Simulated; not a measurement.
# Rh4Ru2, HSE06: a self-consistent calculation at fixed positions

Program: an electronic-structure code (development build), plane waves with its own PAW datasets. The cell is a known structure type with other elements put in, at an estimated volume. It was generated, and needn't be a real material.

## Input

Lengths are in Å, energies in eV and positions fractional. Keys for the starting density, mixing and convergence are left out.

```yaml
crystal:
  lattice:
    - [-2.73953438, 2.73953438, 2.44109699]
    - [2.73953438, -2.73953438, 2.44109699]
    - [2.73953438, 2.73953438, -2.44109699]
  atoms:
    - { symbol: Rh, position: [0.665, 0.165, 0.83], spin: 1.0 }
    - { symbol: Rh, position: [0.165, 0.335, 0.5], spin: 1.0 }
    - { symbol: Rh, position: [0.335, 0.835, 0.17], spin: 1.0 }
    - { symbol: Rh, position: [0.835, 0.665, 0.5], spin: 1.0 }
    - { symbol: Ru, position: [0.25, 0.25, 0.0], spin: 2.0 }
    - { symbol: Ru, position: [0.75, 0.75, 0.0], spin: 2.0 }
kpoints:
  mp_grid: { grid: [3, 3, 3], shift: [0, 0, 0] }
magnetization:
  spin_polarized: true
scf:
  occupations: { method: fermi_dirac }
hamiltonian:
  pseudopotentials: { kind: paw }
  xc: hse06
basis:
  ecutwfc: 420
```

## Result

The hybrid ran on the mesh above. Its free energy and density were then corrected to a 5×5×5 mesh, by adding the change that a PBE run showed between the two meshes.

- Free energy: -37373.8312 eV per cell, -6228.9719 eV per atom (its zero depends on the PAW datasets)
- Valence electrons: 100
- k-points at the start of the run: 6
- Spin: collinear, with every site's spin moment under 0.01 μB

Electrons near each atom are the smooth valence density's integral over a sphere (radii in Å: Rh 1.40, Ru 1.40). The spheres may overlap, only waves up to 11 Å⁻¹ are summed, and the values aren't ionic charges.

| Atom | Electrons |
|---|---|
| Rh 1 | 16.97 |
| Rh 2 | 16.97 |
| Rh 3 | 16.97 |
| Rh 4 | 16.97 |
| Ru 5 | 16.50 |
| Ru 6 | 16.50 |

Long-wave Fourier components of the smooth valence density, as its integral over the cell times exp(-iG·r), in electrons:

| h k l | d, Å | Re | Im |
|---|---|---|---|
| 0 0 1 | 3.874 | 10.1 | 0.00 |
| 1 -1 0 | 3.874 | 10.1 | 0.00 |
| 1 -1 1 | 2.740 | -1.50 | 0.00 |
| 1 -1 -1 | 2.740 | -1.50 | 0.00 |
| 1 1 -1 | 2.441 | 19.4 | 0.00 |
| 0 1 1 | 2.190 | 23.0 | 0.00 |
| 0 1 -2 | 2.190 | -23.0 | 0.00 |
| 1 0 1 | 2.190 | -23.0 | 0.00 |
| 1 0 -2 | 2.190 | 23.0 | 0.00 |
| 1 -2 0 | 2.190 | -23.0 | 0.00 |
| 1 -2 1 | 2.190 | 23.0 | 0.00 |
| 2 -1 0 | 2.190 | 23.0 | 0.00 |
| 2 -1 -1 | 2.190 | -23.0 | 0.00 |
| 0 2 -1 | 2.065 | -19.3 | 0.00 |

This state isn't known to be the ground state.
